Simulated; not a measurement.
# BaRu2As2, a composed functional: a self-consistent calculation at fixed positions

Program: an electronic-structure code (development build), plane waves with its own PAW datasets. The cell is disordered. It was generated, and needn't be a real material.

## Input

Lengths are in Å, energies in eV and positions fractional. Keys for the starting density, mixing and convergence are left out.

```yaml
crystal:
  lattice:
    - [6.023561, 0.225825, -0.172107]
    - [0.789067, 4.057896, -0.612363]
    - [0.317334, 0.333385, 4.307945]
  atoms:
    - { symbol: Ba, position: [0.730291, 0.263375, 0.560007] }
    - { symbol: Ru, position: [0.477941, 0.866835, 0.97998] }
    - { symbol: Ru, position: [0.274095, 0.446209, 0.243871] }
    - { symbol: As, position: [0.217982, 0.982325, 0.551944] }
    - { symbol: As, position: [0.880216, 0.689627, 0.110824] }
kpoints:
  mp_grid: { grid: [3, 5, 4], shift: [0.5, 0.0, 0.5] }
magnetization:
  spin_polarized: false
scf:
  occupations: { method: fermi_dirac }
  lower_state_search: "off"
hamiltonian:
  pseudopotentials: { kind: paw }
  xc:
    exchange: { pbe: { weight: 1.0, kappa: 1.286, mu: 0.1536 } }
    correlation: pbesol
basis:
  ecutwfc: 420
```

## Result

- Free energy: -27243.3328 eV per cell, -5448.6666 eV per atom (its zero depends on the PAW datasets)
- Energy extrapolated to zero smearing: -27243.2514 eV per cell
- Valence electrons: 72
- k-points at the start of the run: 30
- Spin: not polarised

Electrons near each atom are the smooth valence density's integral over a sphere (radii in Å: Ba 1.40, Ru 1.40, As 1.40). The spheres may overlap, only waves up to 11 Å⁻¹ are summed, and the values aren't ionic charges.

| Atom | Electrons |
|---|---|
| Ba 1 | 7.56 |
| Ru 2 | 15.16 |
| Ru 3 | 15.17 |
| As 4 | 14.22 |
| As 5 | 14.19 |

Long-wave Fourier components of the smooth valence density, as its integral over the cell times exp(-iG·r), in electrons:

| h k l | d, Å | Re | Im |
|---|---|---|---|
| 1 0 0 | 5.858 | -4.36 | -12.3 |
| 0 0 1 | 4.317 | 5.26 | -12.6 |
| 0 1 0 | 4.058 | 3.60 | 11.9 |
| 1 1 0 | 3.771 | -10.6 | -4.02 |
| 1 0 1 | 3.584 | -10.3 | 5.60 |
| 1 0 -1 | 3.376 | -2.37 | 14.2 |
| 0 1 -1 | 3.066 | -8.83 | 0.97 |
| 1 -1 0 | 3.023 | -1.66 | -5.27 |
| 2 0 0 | 2.929 | -11.5 | 10.5 |
| 1 1 -1 | 2.876 | -33.3 | -4.27 |
| 0 1 1 | 2.858 | -3.18 | 30.2 |
| 1 1 1 | 2.806 | -2.02 | 13.2 |
| 2 1 0 | 2.690 | -4.86 | 3.27 |
| 1 -1 1 | 2.581 | 2.11 | 0.63 |

This state isn't known to be the ground state.
